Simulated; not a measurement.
# Ru, a composed functional: a self-consistent calculation at fixed positions

Program: an electronic-structure code (development build), plane waves with its own PAW datasets. The system is an isolated atom, molecule or cluster in a periodic box.

## Input

Lengths are in Å, energies in eV and positions fractional. Keys for the starting density, mixing and convergence are left out.

```yaml
crystal:
  lattice:
    - [8.956187, 0.0, 0.0]
    - [0.0, 9.079429, 0.0]
    - [0.0, 0.0, 8.953251]
  atoms:
    - { symbol: Ru, position: [0.172402, 0.24665, 0.700205] }
kpoints:
  mp_grid: { grid: [1, 1, 1], shift: [0.0, 0.0, 0.0] }
magnetization:
  spin_polarized: false
scf:
  occupations: { method: fermi_dirac }
  lower_state_search: "off"
hamiltonian:
  pseudopotentials: { kind: paw }
  xc: { exchange: slater, correlation: pbe }
basis:
  ecutwfc: 420
```

## Result

- Free energy: -5697.8497 eV per cell, -5697.8497 eV per atom (its zero depends on the PAW datasets)
- Energy extrapolated to zero smearing: -5697.5177 eV per cell
- Valence electrons: 16
- k-points at the start of the run: 1
- Spin: not polarised

Electrons near each atom are the smooth valence density's integral over a sphere (radii in Å: Ru 1.40). The spheres may overlap, only waves up to 11 Å⁻¹ are summed, and the values aren't ionic charges.

| Atom | Electrons |
|---|---|
| Ru 1 | 14.58 |

Long-wave Fourier components of the smooth valence density, as its integral over the cell times exp(-iG·r), in electrons:

| h k l | d, Å | Re | Im |
|---|---|---|---|
| 0 1 0 | 9.079 | 0.32 | -15.0 |
| 1 0 0 | 8.956 | 7.02 | -13.2 |
| 0 0 1 | 8.953 | -4.61 | 14.3 |
| 1 1 0 | 6.376 | -12.3 | -6.87 |
| 1 -1 0 | 6.376 | 12.6 | 6.35 |
| 0 1 1 | 6.375 | 13.3 | 4.62 |
| 0 1 -1 | 6.375 | -13.5 | 4.06 |
| 1 0 1 | 6.332 | 9.81 | 10.1 |
| 1 0 -1 | 6.332 | -13.9 | -2.45 |
| 1 1 1 | 5.194 | 9.74 | -9.06 |
| 1 1 -1 | 5.194 | -2.59 | 13.0 |
| 1 -1 1 | 5.194 | -9.35 | 9.46 |
| 1 -1 -1 | 5.194 | 2.04 | -13.1 |
| 0 2 0 | 4.540 | -12.6 | -0.53 |

This state isn't known to be the ground state.
